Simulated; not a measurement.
# Co2Ir, PBE: a self-consistent calculation at fixed positions

Program: an electronic-structure code (development build), plane waves with its own PAW datasets. The cell is a known structure type with other elements put in, at an estimated volume, with no exact symmetry. It was generated, and needn't be a real material.

## Input

Lengths are in Å, energies in eV and positions fractional. Keys for the starting density, mixing and convergence are left out.

```yaml
crystal:
  lattice:
    - [2.64606092, 0.02493896, 0.0150611]
    - [-1.31146295, 2.30795331, 0.02124617]
    - [-0.10855105, 0.03480355, 6.46546526]
  atoms:
    - { symbol: Co, position: [0.984332162, 0.014267705, 0.997750629], spin: 2.09, spin_axis: [0.0, 0.0, 1.0] }
    - { symbol: Co, position: [0.307446365, 0.677625359, 0.335634677], spin: 2.09, spin_axis: [0.27014, 0.0, 0.96282] }
    - { symbol: Ir, position: [0.6857412, 0.32111778, 0.666173123] }
kpoints:
  mp_grid: { grid: [8, 8, 3], shift: [0.5, 0.0, 0.0] }
magnetization:
  noncollinear: true
  spin_orbit: false
scf:
  occupations: { method: fermi_dirac, width: 0.0261 }
hamiltonian:
  pseudopotentials: { kind: paw }
  xc: pbe
basis:
  ecutwfc: 420
```

## Result

The moments were held by a constraint that the input above leaves out: spin_locking {"lock_directions": true}.

- Free energy: -22187.1816 eV per cell, -7395.7272 eV per atom (its zero depends on the PAW datasets)
- Energy extrapolated to zero smearing: -22187.1763 eV per cell
- Valence electrons: 51
- k-points at the start of the run: 96
- Spin: spinor wavefunctions
- Total spin moment of the cell: about (0.5, 0.0, 3.9) μB

Electrons near each atom are the smooth valence density's integral over a sphere (radii in Å: Co 1.39, Ir 1.40). The spheres may overlap, only waves up to 11 Å⁻¹ are summed, and the values aren't ionic charges. The spin moments are the program's own, under a smooth weight round each atom that overlaps its neighbours', so an atom can show some of a neighbour's spin and they needn't add up to the total.

| Atom | Electrons | Spin moment (x, y, z), μB |
|---|---|---|
| Co 1 | 16.62 | 0.01, 0.00, 1.80 |
| Co 2 | 16.62 | 0.48, 0.00, 1.74 |
| Ir 3 | 16.25 | 0.05, 0.00, 0.34 |

Long-wave Fourier components of the smooth valence density, as its integral over the cell times exp(-iG·r), in electrons:

| h k l | d, Å | Re | Im |
|---|---|---|---|
| 0 0 1 | 6.465 | 0.16 | -0.37 |
| 0 0 2 | 3.232 | 1.58 | 2.61 |
| 0 1 0 | 2.320 | 2.83 | 2.12 |
| 1 0 0 | 2.313 | 4.03 | -2.31 |
| 1 -1 0 | 2.284 | -1.54 | 4.37 |
| 0 1 1 | 2.196 | 27.1 | -1.10 |
| 1 0 -1 | 2.179 | 26.7 | 1.85 |
| 1 0 1 | 2.177 | -0.13 | 3.89 |
| 0 1 -1 | 2.171 | 0.89 | -4.19 |
| 1 -1 -1 | 2.166 | 5.16 | -1.85 |
| 0 0 3 | 2.155 | 26.6 | 0.05 |
| 1 -1 1 | 2.141 | 25.9 | 2.96 |
| 0 1 2 | 1.901 | 0.86 | -3.73 |
| 1 0 -2 | 1.882 | 0.05 | 3.44 |
